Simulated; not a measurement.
# O6V4, r2SCAN: a self-consistent calculation at fixed positions

Program: an electronic-structure code (development build), plane waves with its own PAW datasets. The cell is strained, with displaced atoms. It was generated, and needn't be a real material.

## Input

Lengths are in Å, energies in eV and positions fractional. Keys for the starting density, mixing and convergence are left out.

```yaml
crystal:
  lattice:
    - [4.22538572, 2.44236018, -0.01087203]
    - [4.26934806, -2.51794517, 0.02417647]
    - [5.49607499, -0.01640688, -4.60953283]
  atoms:
    - { symbol: O, position: [0.19661736, 0.50656091, 0.25192661] }
    - { symbol: O, position: [0.49278821, 0.80718548, 0.25988037] }
    - { symbol: O, position: [0.82060465, 0.50949451, 0.74110528] }
    - { symbol: O, position: [0.50505656, 0.19505028, 0.74506945] }
    - { symbol: O, position: [0.19161122, 0.8199699, 0.74854136] }
    - { symbol: O, position: [0.79760356, 0.1981592, 0.24863853] }
    - { symbol: V, position: [0.76627677, 0.76267239, 0.95492383], spin: 2.0 }
    - { symbol: V, position: [0.22655249, 0.22741216, 0.54618816], spin: 2.0 }
    - { symbol: V, position: [0.20746257, 0.23496778, 0.05397392], spin: 2.0 }
    - { symbol: V, position: [0.75937064, 0.79660042, 0.451125], spin: 2.0 }
kpoints:
  mp_grid: { grid: [5, 5, 4], shift: [0.0, 0.0, 0.5] }
magnetization:
  spin_polarized: true
scf:
  occupations: { method: fermi_dirac }
hamiltonian:
  pseudopotentials: { kind: paw }
  xc: r2scan
basis:
  ecutwfc: 500
```

## Result

- Free energy: -15076.8483 eV per cell, -1507.6848 eV per atom (its zero depends on the PAW datasets)
- Energy extrapolated to zero smearing: -15076.7946 eV per cell
- Valence electrons: 88
- k-points at the start of the run: 50
- Spin: collinear
- Total spin moment of the cell: about 0.0 μB

Electrons near each atom are the smooth valence density's integral over a sphere (radii in Å: O 0.95, V 1.40). The spheres may overlap, only waves up to 11 Å⁻¹ are summed, and the values aren't ionic charges. The spin moments are the program's own, from other spheres that don't overlap.

| Atom | Electrons | Spin moment, μB |
|---|---|---|
| O 1 | 5.84 | 0.00 |
| O 2 | 5.76 | 0.00 |
| O 3 | 5.81 | -0.01 |
| O 4 | 5.77 | 0.00 |
| O 5 | 6.32 | -0.03 |
| O 6 | 6.48 | 0.03 |
| V 7 | 14.22 | 0.74 |
| V 8 | 14.83 | 0.60 |
| V 9 | 14.53 | -0.64 |
| V 10 | 14.71 | -0.62 |

Long-wave Fourier components of the smooth valence density, as the integral over the cell of the density times exp(-iG·r), in electrons:

| h k l | d, Å | Re | Im |
|---|---|---|---|
| 0 0 1 | 4.618 | -0.95 | -0.71 |
| 1 1 1 | 4.101 | 0.47 | -2.35 |
| 0 1 1 | 4.083 | -2.41 | 0.17 |
| 1 0 1 | 4.056 | 1.36 | 0.76 |
| 0 1 0 | 3.715 | 2.90 | 0.01 |
| 1 0 0 | 3.634 | 2.41 | 0.20 |
| 1 1 2 | 3.560 | -37.8 | -0.58 |
| 1 1 0 | 2.734 | -27.2 | -0.73 |
| 1 0 2 | 2.676 | -10.8 | -0.93 |
| 0 1 2 | 2.660 | -11.8 | 0.89 |
| 1 -1 0 | 2.480 | 16.5 | 2.16 |
| 1 2 2 | 2.476 | -7.12 | 0.80 |
| 2 1 2 | 2.439 | -6.09 | 1.00 |
| 0 1 -1 | 2.365 | -1.30 | 0.23 |

This state isn't known to be the ground state.
